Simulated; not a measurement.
# Rh5Y, HSE06: a self-consistent calculation at fixed positions

Program: an electronic-structure code (development build), plane waves with its own PAW datasets. The cell is a known structure type with other elements put in, at an estimated volume. It was generated, and needn't be a real material.

## Input

Lengths are in Å, energies in eV and positions fractional. Keys for the starting density, mixing and convergence are left out.

```yaml
crystal:
  lattice:
    - [5.125856, 0.0, 0.0]
    - [-2.562928, 4.439123, 0.0]
    - [0.0, 0.0, 4.136911]
  atoms:
    - { symbol: Rh, position: [0.3333, 0.6667, 0.0] }
    - { symbol: Rh, position: [0.6666, 0.3333, 0.0] }
    - { symbol: "Y", position: [0.0, 0.0, 0.0] }
    - { symbol: Rh, position: [0.5, 0.0, 0.5] }
    - { symbol: Rh, position: [0.5, 0.5, 0.5] }
    - { symbol: Rh, position: [0.0, 0.5, 0.5] }
kpoints:
  mp_grid: { grid: [2, 2, 3], shift: [0, 0, 0] }
magnetization:
  spin_polarized: false
scf:
  occupations: { method: fermi_dirac }
hamiltonian:
  pseudopotentials: { kind: paw }
  xc: hse06
basis:
  ecutwfc: 420
```

## Result

The hybrid ran on the mesh above. Its free energy and density were then corrected to a 4×4×4 mesh, by adding the change that a PBE run showed between the two meshes.

- Free energy: -35876.6837 eV per cell, -5979.4473 eV per atom (its zero depends on the PAW datasets)
- Valence electrons: 96
- k-points at the start of the run: 6
- Spin: not polarised

Electrons near each atom are the smooth valence density's integral over a sphere (radii in Å: Rh 1.40, Y 1.40). The spheres may overlap, only waves up to 11 Å⁻¹ are summed, and the values aren't ionic charges.

| Atom | Electrons |
|---|---|
| Rh 1 | 16.68 |
| Rh 2 | 16.68 |
| Y 3 | 8.81 |
| Rh 4 | 16.66 |
| Rh 5 | 16.66 |
| Rh 6 | 16.66 |

Long-wave Fourier components of the smooth valence density, as its integral over the cell times exp(-iG·r), in electrons:

| h k l | d, Å | Re | Im |
|---|---|---|---|
| 0 1 0 | 4.439 | -19.8 | 0.00 |
| 1 0 0 | 4.439 | -19.8 | 0.00 |
| 1 -1 0 | 4.439 | -19.8 | 0.00 |
| 0 0 1 | 4.137 | -5.98 | 0.00 |
| 0 1 1 | 3.026 | 5.17 | 0.00 |
| 0 1 -1 | 3.026 | 5.17 | 0.00 |
| 1 0 1 | 3.026 | 5.16 | 0.00 |
| 1 0 -1 | 3.026 | 5.16 | 0.00 |
| 1 -1 1 | 3.026 | 5.16 | 0.00 |
| 1 -1 -1 | 3.026 | 5.16 | 0.00 |
| 1 1 0 | 2.563 | 13.3 | 0.01 |
| 1 -2 0 | 2.563 | 13.3 | 0.01 |
| 2 -1 0 | 2.563 | 13.3 | 0.01 |
| 0 2 0 | 2.220 | 18.8 | 0.00 |

This state isn't known to be the ground state.
